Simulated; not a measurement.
# LaCo2B2, PBE: a self-consistent calculation at fixed positions

Program: an electronic-structure code (development build), plane waves with its own PAW datasets. The cell is strained, with displaced atoms. It was generated, and needn't be a real material.

## Input

Lengths are in Å, energies in eV and positions fractional. Keys for the starting density, mixing and convergence are left out.

```yaml
crystal:
  lattice:
    - [-0.01899, 3.761457, -0.036256]
    - [3.792537, -0.01899, 0.019412]
    - [1.859353, 1.922447, -4.943559]
  atoms:
    - { symbol: La, position: [0.028219, 0.030506, 0.993748] }
    - { symbol: Co, position: [0.776072, 0.246468, 0.511893] }
    - { symbol: Co, position: [0.254385, 0.754553, 0.505795] }
    - { symbol: B, position: [0.436997, 0.421799, 0.204428] }
    - { symbol: B, position: [0.639341, 0.653052, 0.736746] }
kpoints:
  mp_grid: { grid: [5, 5, 4], shift: [0.0, 0.5, 0.0] }
magnetization:
  spin_polarized: false
scf:
  occupations: { method: fermi_dirac }
  lower_state_search: "off"
hamiltonian:
  pseudopotentials: { kind: paw }
  xc: pbe
basis:
  ecutwfc: 420
```

## Result

- Free energy: -16814.5100 eV per cell, -3362.9020 eV per atom (its zero depends on the PAW datasets)
- Energy extrapolated to zero smearing: -16814.4497 eV per cell
- Valence electrons: 51
- k-points at the start of the run: 51
- Spin: not polarised

Electrons near each atom are the smooth valence density's integral over a sphere (radii in Å: La 1.40, Co 1.39, B 1.15). The spheres may overlap, only waves up to 11 Å⁻¹ are summed, and the values aren't ionic charges.

| Atom | Electrons |
|---|---|
| La 1 | 8.35 |
| Co 2 | 16.75 |
| Co 3 | 16.75 |
| B 4 | 2.50 |
| B 5 | 2.68 |

Long-wave Fourier components of the smooth valence density, as its integral over the cell times exp(-iG·r), in electrons:

| h k l | d, Å | Re | Im |
|---|---|---|---|
| 0 0 1 | 4.934 | -22.4 | 2.06 |
| 0 1 0 | 3.552 | 3.32 | -0.40 |
| 1 0 1 | 3.538 | 0.50 | -0.23 |
| 0 1 1 | 3.527 | 2.43 | -0.65 |
| 1 0 0 | 3.491 | 4.22 | -0.43 |
| 1 -1 0 | 2.684 | -18.0 | 2.22 |
| 1 1 1 | 2.657 | -18.1 | 1.95 |
| 1 0 2 | 2.501 | 6.37 | -0.62 |
| 0 1 -1 | 2.498 | 2.68 | -1.13 |
| 0 1 2 | 2.472 | 3.46 | -0.14 |
| 0 0 2 | 2.467 | 23.1 | -2.98 |
| 1 0 -1 | 2.452 | 2.30 | -0.88 |
| 1 -1 1 | 2.379 | 23.9 | -3.07 |
| 1 1 2 | 2.346 | 23.3 | -5.15 |

This state isn't known to be the ground state.
